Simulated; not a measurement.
# La4S4O4, r2SCAN: a self-consistent calculation at fixed positions

Program: an electronic-structure code (development build), plane waves with its own PAW datasets. The cell is disordered. It was generated, and needn't be a real material.

## Input

Lengths are in Å, energies in eV and positions fractional. Keys for the starting density, mixing and convergence are left out.

```yaml
crystal:
  lattice:
    - [5.993944, -1.615671, 0.336802]
    - [-0.00553, 6.858702, 1.225229]
    - [1.217348, -0.51879, 6.470518]
  atoms:
    - { symbol: La, position: [0.574848, 0.611005, 0.868259] }
    - { symbol: La, position: [0.165615, 0.561418, 0.556628] }
    - { symbol: La, position: [0.931717, 0.397268, 0.12932] }
    - { symbol: La, position: [0.02273, 0.033203, 0.508226] }
    - { symbol: S, position: [0.662457, 0.686403, 0.286668] }
    - { symbol: S, position: [0.380557, 0.965988, 0.838586] }
    - { symbol: S, position: [0.71831, 0.23249, 0.796205] }
    - { symbol: S, position: [0.646873, 0.987767, 0.099392] }
    - { symbol: O, position: [0.312217, 0.787992, 0.154483] }
    - { symbol: O, position: [0.987626, 0.802526, 0.943588] }
    - { symbol: O, position: [0.019563, 0.082221, 0.927728] }
    - { symbol: O, position: [0.332311, 0.198319, 0.015597] }
kpoints:
  mp_grid: { grid: [3, 3, 3], shift: [0.5, 0.5, 0.5] }
magnetization:
  spin_polarized: false
scf:
  occupations: { method: fermi_dirac }
  lower_state_search: "off"
hamiltonian:
  pseudopotentials: { kind: paw }
  xc: r2scan
basis:
  ecutwfc: 500
```

## Result

- Free energy: -30951.0341 eV per cell, -2579.2528 eV per atom (its zero depends on the PAW datasets)
- Energy extrapolated to zero smearing: -30950.8990 eV per cell
- Valence electrons: 92
- k-points at the start of the run: 14
- Spin: not polarised

Electrons near each atom are the smooth valence density's integral over a sphere (radii in Å: La 1.40, S 1.32, O 0.95). The spheres may overlap, only waves up to 11 Å⁻¹ are summed, and the values aren't ionic charges.

| Atom | Electrons |
|---|---|
| La 1 | 8.17 |
| La 2 | 8.19 |
| La 3 | 8.15 |
| La 4 | 8.10 |
| S 5 | 5.29 |
| S 6 | 5.13 |
| S 7 | 5.39 |
| S 8 | 5.23 |
| O 9 | 5.51 |
| O 10 | 5.42 |
| O 11 | 5.42 |
| O 12 | 5.43 |

Long-wave Fourier components of the smooth valence density, as the integral over the cell of the density times exp(-iG·r), in electrons:

| h k l | d, Å | Re | Im |
|---|---|---|---|
| 0 1 0 | 6.656 | 5.46 | 5.65 |
| 0 0 1 | 6.303 | 21.5 | 3.89 |
| 1 0 0 | 5.775 | 8.45 | -2.02 |
| 1 -1 0 | 5.135 | 0.63 | 3.70 |
| 1 0 1 | 5.031 | -6.28 | 3.63 |
| 0 1 1 | 5.014 | 9.87 | 0.89 |
| 1 -1 1 | 4.247 | 4.02 | -2.14 |
| 0 1 -1 | 4.236 | 2.76 | -4.60 |
| 1 1 0 | 3.858 | 5.32 | -8.99 |
| 1 1 1 | 3.814 | -8.27 | 0.66 |
| 1 -1 -1 | 3.759 | -3.47 | -11.2 |
| 1 0 -1 | 3.758 | -5.51 | 2.53 |
| 0 2 0 | 3.328 | 0.38 | -8.33 |
| 1 -2 0 | 3.315 | 7.24 | -4.31 |

This state isn't known to be the ground state.
